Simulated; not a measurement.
# Cu4C2Ge2S8, PBE: a self-consistent calculation at fixed positions

Program: an electronic-structure code (development build), plane waves with its own PAW datasets. The cell is a known structure type with other elements put in, then strained and with its atoms displaced. It was generated, and needn't be a real material.

## Input

Lengths are in Å, energies in eV and positions fractional. Keys for the starting density, mixing and convergence are left out.

```yaml
crystal:
  lattice:
    - [7.376588, -0.031847, 0.018164]
    - [-0.027152, 6.265126, -0.017503]
    - [0.01484, -0.016772, 5.987532]
  atoms:
    - { symbol: Cu, position: [0.259074, 0.178739, 0.503921] }
    - { symbol: Cu, position: [0.244932, 0.804213, 0.975102] }
    - { symbol: Cu, position: [0.736329, 0.160317, 0.512751] }
    - { symbol: Cu, position: [0.755512, 0.81855, 0.977195] }
    - { symbol: C, position: [0.013543, 0.333065, 0.00357] }
    - { symbol: C, position: [0.482876, 0.66743, 0.507214] }
    - { symbol: Ge, position: [0.001626, 0.683338, 0.549728] }
    - { symbol: Ge, position: [0.492421, 0.355701, 0.999628] }
    - { symbol: S, position: [0.225577, 0.179219, 0.134023] }
    - { symbol: S, position: [0.232156, 0.79376, 0.602101] }
    - { symbol: S, position: [0.756657, 0.163663, 0.082903] }
    - { symbol: S, position: [0.73103, 0.816868, 0.615324] }
    - { symbol: S, position: [0.008218, 0.317189, 0.665313] }
    - { symbol: S, position: [0.51218, 0.725408, 0.158121] }
    - { symbol: S, position: [0.987828, 0.628902, 0.120069] }
    - { symbol: S, position: [0.488147, 0.37981, 0.61348] }
kpoints:
  mp_grid: { grid: [3, 3, 3], shift: [0.0, 0.5, 0.5] }
magnetization:
  spin_polarized: false
scf:
  occupations: { method: fermi_dirac }
  lower_state_search: "off"
hamiltonian:
  pseudopotentials: { kind: paw }
  xc: pbe
basis:
  ecutwfc: 420
```

## Result

- Free energy: -42802.1711 eV per cell, -2675.1357 eV per atom (its zero depends on the PAW datasets)
- Energy extrapolated to zero smearing: -42802.0876 eV per cell
- Valence electrons: 160
- k-points at the start of the run: 14
- Spin: not polarised

Electrons near each atom are the smooth valence density's integral over a sphere (radii in Å: Cu 1.40, C 1.06, Ge 1.40, S 1.32). The spheres may overlap, only waves up to 11 Å⁻¹ are summed, and the values aren't ionic charges.

| Atom | Electrons |
|---|---|
| Cu 1 | 18.82 |
| Cu 2 | 18.64 |
| Cu 3 | 18.52 |
| Cu 4 | 19.05 |
| C 5 | 3.51 |
| C 6 | 3.52 |
| Ge 7 | 13.66 |
| Ge 8 | 12.93 |
| S 9 | 5.42 |
| S 10 | 5.93 |
| S 11 | 5.33 |
| S 12 | 5.56 |
| S 13 | 5.42 |
| S 14 | 5.40 |
| S 15 | 5.41 |
| S 16 | 5.59 |

Long-wave Fourier components of the smooth valence density, as its integral over the cell times exp(-iG·r), in electrons:

| h k l | d, Å | Re | Im |
|---|---|---|---|
| 1 0 0 | 7.376 | -0.39 | -1.23 |
| 0 1 0 | 6.265 | 12.5 | 4.64 |
| 0 0 1 | 5.987 | 0.24 | 11.0 |
| 1 -1 0 | 4.795 | 2.60 | -9.93 |
| 1 1 0 | 4.755 | -0.46 | 19.6 |
| 1 0 1 | 4.660 | -11.7 | 5.93 |
| 1 0 -1 | 4.638 | -9.59 | -2.67 |
| 0 1 -1 | 4.341 | 0.62 | 32.3 |
| 0 1 1 | 4.316 | -10.1 | 31.9 |
| 1 -1 1 | 3.757 | 8.57 | 0.76 |
| 1 -1 -1 | 3.729 | 4.47 | 4.17 |
| 1 1 -1 | 3.725 | 13.1 | -4.67 |
| 1 1 1 | 3.722 | 2.67 | -0.63 |
| 2 0 0 | 3.688 | -36.3 | -2.12 |

This state isn't known to be the ground state.
